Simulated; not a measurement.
# Lu4Ge2Zr, PBE: a self-consistent calculation at fixed positions

Program: an electronic-structure code (development build), plane waves with its own PAW datasets. The cell is a known structure type with other elements put in, at an estimated volume. It was generated, and needn't be a real material.

## Input

Lengths are in Å, energies in eV and positions fractional. Keys for the starting density, mixing and convergence are left out.

```yaml
crystal:
  lattice:
    - [5.480885, 0.0, 0.0]
    - [-2.740443, 4.746587, 0.0]
    - [-2.740443, 1.582196, 7.035986]
  atoms:
    - { symbol: Lu, position: [0.787, 0.213, 0.361] }
    - { symbol: Lu, position: [0.213, 0.787, 0.639] }
    - { symbol: Lu, position: [0.927, 0.073, 0.781] }
    - { symbol: Lu, position: [0.073, 0.927, 0.219] }
    - { symbol: Ge, position: [0.635, 0.365, 0.905] }
    - { symbol: Ge, position: [0.365, 0.635, 0.095] }
    - { symbol: Zr, position: [0.5, 0.5, 0.5] }
kpoints:
  mp_grid: { grid: [4, 4, 3], shift: [0.0, 0.0, 0.0] }
magnetization:
  spin_polarized: false
scf:
  occupations: { method: fermi_dirac }
  lower_state_search: "off"
hamiltonian:
  pseudopotentials: { kind: paw }
  xc: pbe
basis:
  ecutwfc: 420
```

## Result

- Free energy: -71703.6368 eV per cell, -10243.3767 eV per atom (its zero depends on the PAW datasets)
- Energy extrapolated to zero smearing: -71703.4854 eV per cell
- Valence electrons: 140
- k-points at the start of the run: 17
- Spin: not polarised

Electrons near each atom are the smooth valence density's integral over a sphere (radii in Å: Lu 1.40, Ge 1.40, Zr 1.40). The spheres may overlap, only waves up to 11 Å⁻¹ are summed, and the values aren't ionic charges.

| Atom | Electrons |
|---|---|
| Lu 1 | 22.89 |
| Lu 2 | 22.89 |
| Lu 3 | 22.84 |
| Lu 4 | 22.84 |
| Ge 5 | 12.69 |
| Ge 6 | 12.69 |
| Zr 7 | 9.92 |

Long-wave Fourier components of the smooth valence density, as its integral over the cell times exp(-iG·r), in electrons:

| h k l | d, Å | Re | Im |
|---|---|---|---|
| 0 0 1 | 7.036 | -9.70 | 0.00 |
| 1 -1 -1 | 4.631 | 22.7 | 0.00 |
| 0 1 0 | 4.631 | 22.7 | 0.00 |
| 1 0 0 | 4.631 | 22.7 | 0.00 |
| 1 0 -1 | 4.329 | -6.29 | 0.00 |
| 1 -1 0 | 4.329 | -6.29 | 0.00 |
| 0 1 1 | 4.329 | -6.29 | 0.00 |
| 0 1 -1 | 3.529 | -1.01 | 0.00 |
| 1 0 1 | 3.529 | -1.01 | 0.00 |
| 1 -1 -2 | 3.529 | -1.01 | 0.00 |
| 0 0 2 | 3.518 | -26.0 | 0.00 |
| 0 1 2 | 3.155 | 11.9 | 0.00 |
| 1 0 -2 | 3.155 | 11.9 | 0.00 |
| 1 -1 1 | 3.155 | 11.9 | 0.00 |

This state isn't known to be the ground state.
